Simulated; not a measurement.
# S2CuCa, PBEsol with spin-orbit coupling: a self-consistent calculation at fixed positions

Program: an electronic-structure code (development build), plane waves with its own PAW datasets. The cell is a known structure type with other elements put in, then strained and with its atoms displaced. It was generated, and needn't be a real material.

## Input

Lengths are in Å, energies in eV and positions fractional. Keys for the starting density, mixing and convergence are left out.

```yaml
crystal:
  lattice:
    - [1.864681, 3.211795, -0.01137]
    - [-1.864202, 3.211518, 0.003682]
    - [-0.024587, -0.00725, 6.094985]
  atoms:
    - { symbol: S, position: [0.321529, 0.390117, 0.758983] }
    - { symbol: S, position: [0.585651, 0.730937, 0.271819] }
    - { symbol: Cu, position: [0.359827, 0.277704, 0.380391], spin: 1, spin_axis: [-0.00403, -0.00119, 0.99999] }
    - { symbol: Ca, position: [0.108339, 0.963022, 0.987418] }
kpoints:
  mp_grid: { grid: [6, 6, 3], shift: [0.0, 0.0, 0.0] }
magnetization:
  noncollinear: true
  spin_orbit: true
scf:
  occupations: { method: fermi_dirac, width: 0.0488 }
hamiltonian:
  pseudopotentials: { kind: paw_fr }
  xc: pbesol
basis:
  ecutwfc: 420
```

## Result

- Free energy: -10154.6590 eV per cell, -2538.6647 eV per atom (its zero depends on the PAW datasets)
- Energy extrapolated to zero smearing: -10154.6431 eV per cell
- Valence electrons: 41
- k-points at the start of the run: 108
- Spin: spinor wavefunctions, with every site's spin moment under 0.01 μB

Electrons near each atom are the smooth valence density's integral over a sphere (radii in Å: S 1.32, Cu 1.40, Ca 1.40). The spheres may overlap, only waves up to 11 Å⁻¹ are summed, and the values aren't ionic charges.

| Atom | Electrons |
|---|---|
| S 1 | 5.41 |
| S 2 | 5.88 |
| Cu 3 | 19.14 |
| Ca 4 | 8.98 |

Long-wave Fourier components of the smooth valence density, as its integral over the cell times exp(-iG·r), in electrons:

| h k l | d, Å | Re | Im |
|---|---|---|---|
| 0 0 1 | 6.095 | -4.90 | -11.2 |
| 1 0 0 | 3.225 | -8.71 | -16.5 |
| 0 1 0 | 3.225 | 0.67 | -12.3 |
| 1 1 0 | 3.212 | -6.21 | 8.87 |
| 0 0 2 | 3.047 | 1.29 | 16.5 |
| 1 0 -1 | 2.860 | 14.8 | -3.34 |
| 0 1 1 | 2.857 | 1.17 | 11.5 |
| 1 1 -1 | 2.844 | 8.63 | -16.8 |
| 0 1 -1 | 2.844 | 12.7 | 10.5 |
| 1 0 1 | 2.841 | 7.10 | 11.7 |
| 1 1 1 | 2.838 | 14.7 | -2.68 |
| 1 0 -2 | 2.224 | -5.55 | 4.95 |
| 0 1 2 | 2.221 | 16.7 | -1.94 |
| 1 1 -2 | 2.213 | 12.9 | 6.30 |

This state isn't known to be the ground state.
